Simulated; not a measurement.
# Ho2Te6, PBE: a self-consistent calculation at fixed positions

Program: an electronic-structure code (development build), plane waves with its own PAW datasets. The cell matches entry 4110939 of the Crystallography Open Database, at 1.048 times its volume per atom.

## Input

Lengths are in Å, energies in eV and positions fractional. Keys for the starting density, mixing and convergence are left out.

```yaml
crystal:
  lattice:
    - [2.17704358, 12.85238925, 0.0]
    - [2.17704358, -12.85238925, 0.0]
    - [0.0, 0.0, -4.35622043]
  atoms:
    - { symbol: Ho, position: [0.17008, 0.82992, 0.75], spin: 4.0 }
    - { symbol: Ho, position: [0.82992, 0.17008, 0.25], spin: -4.0 }
    - { symbol: Te, position: [0.29455, 0.70545, 0.75], spin: 0.0 }
    - { symbol: Te, position: [0.70545, 0.29455, 0.25], spin: 0.0 }
    - { symbol: Te, position: [0.42818, 0.57182, 0.25], spin: 0.0 }
    - { symbol: Te, position: [0.57182, 0.42818, 0.75], spin: 0.0 }
    - { symbol: Te, position: [0.07172, 0.92828, 0.25], spin: 0.0 }
    - { symbol: Te, position: [0.92828, 0.07172, 0.75], spin: 0.0 }
kpoints:
  mp_grid: { grid: [4, 4, 4], shift: [0.5, 0.5, 0.5] }
magnetization:
  spin_polarized: true
scf:
  occupations: { method: fermi_dirac, width: 0.0702 }
hamiltonian:
  pseudopotentials: { kind: paw }
  xc: pbe
basis:
  ecutwfc: 420
```

## Result

- Free energy: -64525.2125 eV per cell, -8065.6516 eV per atom (its zero depends on the PAW datasets)
- Energy extrapolated to zero smearing: -64525.1571 eV per cell
- Valence electrons: 138
- k-points at the start of the run: 32 (the crystal's symmetry wasn't imposed)
- Spin: collinear
- Total spin moment of the cell: about 0.0 μB

Electrons near each atom are the smooth valence density's integral over a sphere (radii in Å: Ho 1.40, Te 1.40). The spheres may overlap, only waves up to 11 Å⁻¹ are summed, and the values aren't ionic charges. The spin moments are the program's own, from other spheres that don't overlap.

| Atom | Electrons | Spin moment, μB |
|---|---|---|
| Ho 1 | 18.76 | 3.66 |
| Ho 2 | 18.76 | -3.66 |
| Te 3 | 14.17 | -0.01 |
| Te 4 | 14.17 | 0.01 |
| Te 5 | 14.02 | 0.01 |
| Te 6 | 14.02 | -0.01 |
| Te 7 | 14.03 | -0.01 |
| Te 8 | 14.03 | 0.01 |

Long-wave Fourier components of the smooth valence density, as its integral over the cell times exp(-iG·r), in electrons:

| h k l | d, Å | Re | Im |
|---|---|---|---|
| 1 -1 0 | 12.852 | -9.74 | 0.00 |
| 2 -2 0 | 6.426 | -16.3 | 0.00 |
| 0 1 0 | 4.293 | 9.03 | 0.00 |
| 1 0 0 | 4.293 | 9.03 | 0.00 |
| 3 -3 0 | 4.284 | -8.11 | 0.00 |
| 1 -1 1 | 4.126 | 14.5 | 0.00 |
| 1 -1 -1 | 4.126 | -14.5 | 0.00 |
| 1 -2 0 | 3.882 | -14.1 | 0.00 |
| 2 -1 0 | 3.882 | -14.1 | 0.00 |
| 2 -2 1 | 3.606 | -7.65 | 0.00 |
| 2 -2 -1 | 3.606 | 7.65 | 0.00 |
| 2 -3 0 | 3.323 | -3.24 | 0.00 |
| 3 -2 0 | 3.323 | -3.24 | 0.00 |
| 4 -4 0 | 3.213 | -65.3 | 0.00 |

This state isn't known to be the ground state. An open f shell has many self-consistent states, and a run often ends in a higher one.
